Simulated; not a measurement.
# CoV2O6, r2SCAN +U: a self-consistent calculation at fixed positions

Program: an electronic-structure code (development build), plane waves with its own PAW datasets. The cell is strained, with displaced atoms. It was generated, and needn't be a real material.

## Input

Lengths are in Å, energies in eV and positions fractional. Keys for the starting density, mixing and convergence are left out.

```yaml
crystal:
  lattice:
    - [-0.014208, 3.523037, 0.045652]
    - [4.753597, -1.780263, -0.026278]
    - [2.500731, -0.090059, -6.097872]
  atoms:
    - { symbol: Co, position: [0.009238, 0.006116, 0.982175] }
    - { symbol: V, position: [0.849828, 0.616258, 0.650179] }
    - { symbol: V, position: [0.210236, 0.395959, 0.343427] }
    - { symbol: O, position: [0.671637, 0.302574, 0.883147] }
    - { symbol: O, position: [0.370984, 0.709674, 0.101852] }
    - { symbol: O, position: [0.994383, 0.949566, 0.723831] }
    - { symbol: O, position: [0.045921, 0.068178, 0.265962] }
    - { symbol: O, position: [0.693959, 0.375312, 0.434406] }
    - { symbol: O, position: [0.303204, 0.602094, 0.572072] }
kpoints:
  mp_grid: { grid: [6, 4, 3], shift: [0.0, 0.5, 0.5] }
magnetization:
  spin_polarized: true
scf:
  occupations: { method: fermi_dirac, width: 0.1305 }
hamiltonian:
  pseudopotentials: { kind: paw }
  xc: r2scan
  hubbard:
    projectors: all-electron-ortho-atomic
    sites:
      - { species: Co, l: d, u_eff: 6.13 }
      - { species: V, l: d, u_eff: 3.33 }
basis:
  ecutwfc: 500
```

## Result

- Free energy: -14372.6352 eV per cell, -1596.9595 eV per atom (its zero depends on the PAW datasets)
- Energy extrapolated to zero smearing: -14372.6348 eV per cell
- Valence electrons: 79
- k-points at the start of the run: 36
- Spin: collinear
- Total spin moment of the cell: about 3.0 μB

Electrons near each atom are the smooth valence density's integral over a sphere (radii in Å: Co 1.39, V 1.40, O 0.95). The spheres may overlap, only waves up to 11 Å⁻¹ are summed, and the values aren't ionic charges. The spin moments are the program's own, from other spheres that don't overlap.

| Atom | Electrons | Spin moment, μB |
|---|---|---|
| Co 1 | 16.52 | 2.50 |
| V 2 | 13.89 | 0.08 |
| V 3 | 13.71 | 0.09 |
| O 4 | 5.73 | -0.01 |
| O 5 | 5.70 | -0.02 |
| O 6 | 5.72 | 0.00 |
| O 7 | 5.66 | -0.02 |
| O 8 | 5.81 | -0.01 |
| O 9 | 5.85 | -0.01 |

Long-wave Fourier components of the smooth valence density, as the integral over the cell of the density times exp(-iG·r), in electrons:

| h k l | d, Å | Re | Im |
|---|---|---|---|
| 0 0 1 | 6.095 | -0.44 | 2.03 |
| 0 1 1 | 4.455 | 15.8 | 1.48 |
| 0 1 0 | 4.390 | -2.14 | -0.97 |
| 1 0 0 | 3.272 | 20.5 | -2.56 |
| 1 -1 0 | 3.266 | 17.1 | -0.80 |
| 0 1 2 | 3.120 | 27.4 | 2.75 |
| 1 -1 -1 | 3.100 | -8.05 | 2.30 |
| 0 1 -1 | 3.054 | 31.3 | -1.54 |
| 0 0 2 | 3.047 | 5.21 | 1.89 |
| 1 0 1 | 3.035 | -8.34 | 4.35 |
| 1 0 -1 | 2.751 | 19.2 | -3.78 |
| 1 -1 1 | 2.699 | 21.9 | -0.16 |
| 1 -1 -2 | 2.438 | 1.12 | -2.49 |
| 1 0 2 | 2.373 | -0.44 | 1.28 |

This state isn't known to be the ground state.
